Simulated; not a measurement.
# Sr6Ga2N6, PBE: a self-consistent calculation at fixed positions

Program: an electronic-structure code (development build), plane waves with its own PAW datasets. The cell is strained, with displaced atoms. It was generated, and needn't be a real material.

## Input

Lengths are in Å, energies in eV and positions fractional. Keys for the starting density, mixing and convergence are left out.

```yaml
crystal:
  lattice:
    - [7.843993, -0.024821, 0.022358]
    - [-3.943493, 6.731408, -0.06686]
    - [0.015949, -0.045865, 5.502373]
  atoms:
    - { symbol: Sr, position: [0.362298, 0.294657, 0.255914] }
    - { symbol: Sr, position: [0.087023, 0.346442, 0.752474] }
    - { symbol: Sr, position: [0.717923, 0.070322, 0.265732] }
    - { symbol: Sr, position: [0.637811, 0.715912, 0.736632] }
    - { symbol: Sr, position: [0.927066, 0.638266, 0.246358] }
    - { symbol: Sr, position: [0.293116, 0.926779, 0.758564] }
    - { symbol: Ga, position: [0.322415, 0.648015, 0.243683] }
    - { symbol: Ga, position: [0.671513, 0.346558, 0.75199] }
    - { symbol: "N", position: [0.093297, 0.392942, 0.262129] }
    - { symbol: "N", position: [0.688119, 0.086358, 0.758024] }
    - { symbol: "N", position: [0.617508, 0.693459, 0.221293] }
    - { symbol: "N", position: [0.907877, 0.597716, 0.75905] }
    - { symbol: "N", position: [0.284145, 0.906937, 0.239979] }
    - { symbol: "N", position: [0.414836, 0.336428, 0.739927] }
kpoints:
  mp_grid: { grid: [3, 3, 3], shift: [0.0, 0.0, 0.0] }
magnetization:
  spin_polarized: false
scf:
  occupations: { method: fermi_dirac }
  lower_state_search: "off"
hamiltonian:
  pseudopotentials: { kind: paw }
  xc: pbe
basis:
  ecutwfc: 420
```

## Result

- Free energy: -31142.9558 eV per cell, -2224.4968 eV per atom (its zero depends on the PAW datasets)
- Energy extrapolated to zero smearing: -31142.9431 eV per cell
- Valence electrons: 116
- k-points at the start of the run: 14
- Spin: not polarised

Electrons near each atom are the smooth valence density's integral over a sphere (radii in Å: Sr 1.40, Ga 1.40, N 1.02). The spheres may overlap, only waves up to 11 Å⁻¹ are summed, and the values aren't ionic charges.

| Atom | Electrons |
|---|---|
| Sr 1 | 8.11 |
| Sr 2 | 8.06 |
| Sr 3 | 8.09 |
| Sr 4 | 8.11 |
| Sr 5 | 8.11 |
| Sr 6 | 8.07 |
| Ga 7 | 12.38 |
| Ga 8 | 12.58 |
| N 9 | 4.73 |
| N 10 | 4.63 |
| N 11 | 4.62 |
| N 12 | 4.70 |
| N 13 | 4.61 |
| N 14 | 4.70 |

Long-wave Fourier components of the smooth valence density, as the integral over the cell of the density times exp(-iG·r), in electrons:

| h k l | d, Å | Re | Im |
|---|---|---|---|
| 1 -1 0 | 6.793 | -11.1 | 0.66 |
| 1 0 0 | 6.755 | -13.5 | -0.17 |
| 0 1 0 | 6.718 | -16.8 | -0.05 |
| 0 0 1 | 5.502 | 0.63 | 0.09 |
| 1 -1 1 | 4.303 | 16.2 | -0.90 |
| 0 1 -1 | 4.292 | -16.8 | 1.41 |
| 1 0 -1 | 4.273 | 17.9 | 1.86 |
| 1 0 1 | 4.259 | -18.0 | -2.84 |
| 1 -1 -1 | 4.248 | -17.7 | -0.74 |
| 0 1 1 | 4.222 | 16.3 | 2.11 |
| 2 -1 0 | 3.922 | -4.00 | 0.34 |
| 1 -2 0 | 3.900 | -7.58 | 1.45 |
| 1 1 0 | 3.879 | -3.59 | 1.21 |
| 2 -2 0 | 3.396 | -17.1 | 2.93 |

This state isn't known to be the ground state.
